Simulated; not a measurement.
# Ba2Zn2F8, a composed functional: a self-consistent calculation at fixed positions

Program: an electronic-structure code (development build), plane waves with its own PAW datasets. The cell is a known structure type with other elements put in, at an estimated volume. It was generated, and needn't be a real material.

## Input

Lengths are in Å, energies in eV and positions fractional. Keys for the starting density, mixing and convergence are left out.

```yaml
crystal:
  lattice:
    - [4.058895, 0.0, 0.0]
    - [2.029448, -7.13482, 0.0]
    - [0.0, 0.0, -5.727326]
  atoms:
    - { symbol: Ba, position: [0.85167, 0.29666, 0.4627] }
    - { symbol: Ba, position: [0.14833, 0.70334, 0.9627] }
    - { symbol: Zn, position: [0.41436, 0.17128, 0.0] }
    - { symbol: Zn, position: [0.58564, 0.82872, 0.5] }
    - { symbol: F, position: [0.30405, 0.3919, 0.195] }
    - { symbol: F, position: [0.69595, 0.6081, 0.695] }
    - { symbol: F, position: [0.33456, 0.33088, 0.7332] }
    - { symbol: F, position: [0.66544, 0.66912, 0.2332] }
    - { symbol: F, position: [0.47498, 0.05004, 0.31] }
    - { symbol: F, position: [0.52502, 0.94996, 0.81] }
    - { symbol: F, position: [0.9213, 0.1574, 0.0083] }
    - { symbol: F, position: [0.0787, 0.8426, 0.5083] }
kpoints:
  mp_grid: { grid: [5, 3, 3], shift: [0.0, 0.0, 0.0] }
magnetization:
  spin_polarized: false
scf:
  occupations: { method: tetrahedron }
  lower_state_search: "off"
hamiltonian:
  pseudopotentials: { kind: paw }
  xc:
    exchange: { pbe: { weight: 1.0, kappa: 0.616, mu: 0.1364 } }
    correlation: lyp
basis:
  ecutwfc: 420
```

## Result

- Free energy: -24698.4503 eV per cell, -2058.2042 eV per atom (its zero depends on the PAW datasets)
- Valence electrons: 100
- k-points at the start of the run: 16
- Spin: not polarised

Electrons near each atom are the smooth valence density's integral over a sphere (radii in Å: Ba 1.40, Zn 1.40, F 0.96). The spheres may overlap, only waves up to 11 Å⁻¹ are summed, and the values aren't ionic charges.

| Atom | Electrons |
|---|---|
| Ba 1 | 7.36 |
| Ba 2 | 7.36 |
| Zn 3 | 12.16 |
| Zn 4 | 12.16 |
| F 5 | 6.74 |
| F 6 | 6.74 |
| F 7 | 6.74 |
| F 8 | 6.74 |
| F 9 | 6.75 |
| F 10 | 6.75 |
| F 11 | 6.72 |
| F 12 | 6.72 |

Long-wave Fourier components of the smooth valence density, as its integral over the cell times exp(-iG·r), in electrons:

| h k l | d, Å | Re | Im |
|---|---|---|---|
| 0 1 0 | 7.135 | 9.00 | 0.00 |
| 0 1 1 | 4.466 | -3.28 | -17.2 |
| 0 1 -1 | 4.466 | 3.28 | -17.2 |
| 1 0 0 | 3.904 | -21.7 | 0.00 |
| 1 1 0 | 3.904 | -21.7 | 0.00 |
| 0 2 0 | 3.567 | -16.4 | 0.00 |
| 1 0 1 | 3.226 | -0.26 | -11.6 |
| 1 0 -1 | 3.226 | 0.26 | -11.6 |
| 1 1 1 | 3.226 | 0.26 | 11.6 |
| 1 1 -1 | 3.226 | -0.26 | 11.6 |
| 1 2 0 | 3.088 | 5.66 | 0.00 |
| 1 -1 0 | 3.088 | 5.66 | 0.00 |
| 0 2 1 | 3.028 | -4.89 | -23.0 |
| 0 2 -1 | 3.028 | 4.89 | -23.0 |

This state isn't known to be the ground state.
